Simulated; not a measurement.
# AgBiLi2N, PBE: a self-consistent calculation at fixed positions

Program: an electronic-structure code (development build), plane waves with its own PAW datasets. The cell is a crystal's, with a point defect. It was generated, and needn't be a real material.

## Input

Lengths are in Å, energies in eV and positions fractional. Keys for the starting density, mixing and convergence are left out.

```yaml
crystal:
  lattice:
    - [0.02843, 3.573773, 3.533955]
    - [3.498984, 0.024076, 3.538309]
    - [3.450341, 3.529483, 0.07272]
  atoms:
    - { symbol: Ag, position: [0.741115, 0.773723, 0.685254] }
    - { symbol: Bi, position: [0.00272, 0.044557, 0.005457] }
    - { symbol: Li, position: [0.508862, 0.500749, 0.501901] }
    - { symbol: Li, position: [0.25667, 0.256136, 0.243614] }
    - { symbol: "N", position: [0.594908, 0.931878, 0.163924] }
kpoints:
  mp_grid: { grid: [5, 5, 5], shift: [0.5, 0.5, 0.0] }
magnetization:
  spin_polarized: false
scf:
  occupations: { method: fermi_dirac }
  lower_state_search: "off"
hamiltonian:
  pseudopotentials: { kind: paw }
  xc: pbe
basis:
  ecutwfc: 420
```

## Result

- Free energy: -20779.0782 eV per cell, -4155.8156 eV per atom (its zero depends on the PAW datasets)
- Energy extrapolated to zero smearing: -20779.0358 eV per cell
- Valence electrons: 45
- k-points at the start of the run: 63
- Spin: not polarised

Electrons near each atom are the smooth valence density's integral over a sphere (radii in Å: Ag 1.40, Bi 1.40, Li 1.40, N 1.02). The spheres may overlap, only waves up to 11 Å⁻¹ are summed, and the values aren't ionic charges.

| Atom | Electrons |
|---|---|
| Ag 1 | 18.05 |
| Bi 2 | 13.04 |
| Li 3 | 2.73 |
| Li 4 | 3.56 |
| N 5 | 4.79 |

Long-wave Fourier components of the smooth valence density, as its integral over the cell times exp(-iG·r), in electrons:

| h k l | d, Å | Re | Im |
|---|---|---|---|
| 1 1 1 | 4.089 | 10.8 | -11.5 |
| 0 1 0 | 4.053 | 13.7 | 11.6 |
| 1 0 0 | 4.044 | 3.69 | 15.0 |
| 0 0 1 | 3.977 | 4.27 | 7.60 |
| 1 0 1 | 3.539 | -3.18 | -2.94 |
| 1 1 0 | 3.499 | -9.00 | -0.87 |
| 0 1 1 | 3.460 | -1.65 | -8.64 |
| 2 1 1 | 2.513 | 18.8 | -1.67 |
| 1 2 1 | 2.488 | 17.0 | -0.11 |
| 1 -1 0 | 2.482 | 18.3 | 5.98 |
| 1 1 2 | 2.466 | 18.9 | 7.05 |
| 0 1 -1 | 2.464 | 18.6 | -4.52 |
| 1 0 -1 | 2.433 | 16.7 | -5.04 |
| 2 1 2 | 2.140 | -5.69 | 2.54 |

This state isn't known to be the ground state.
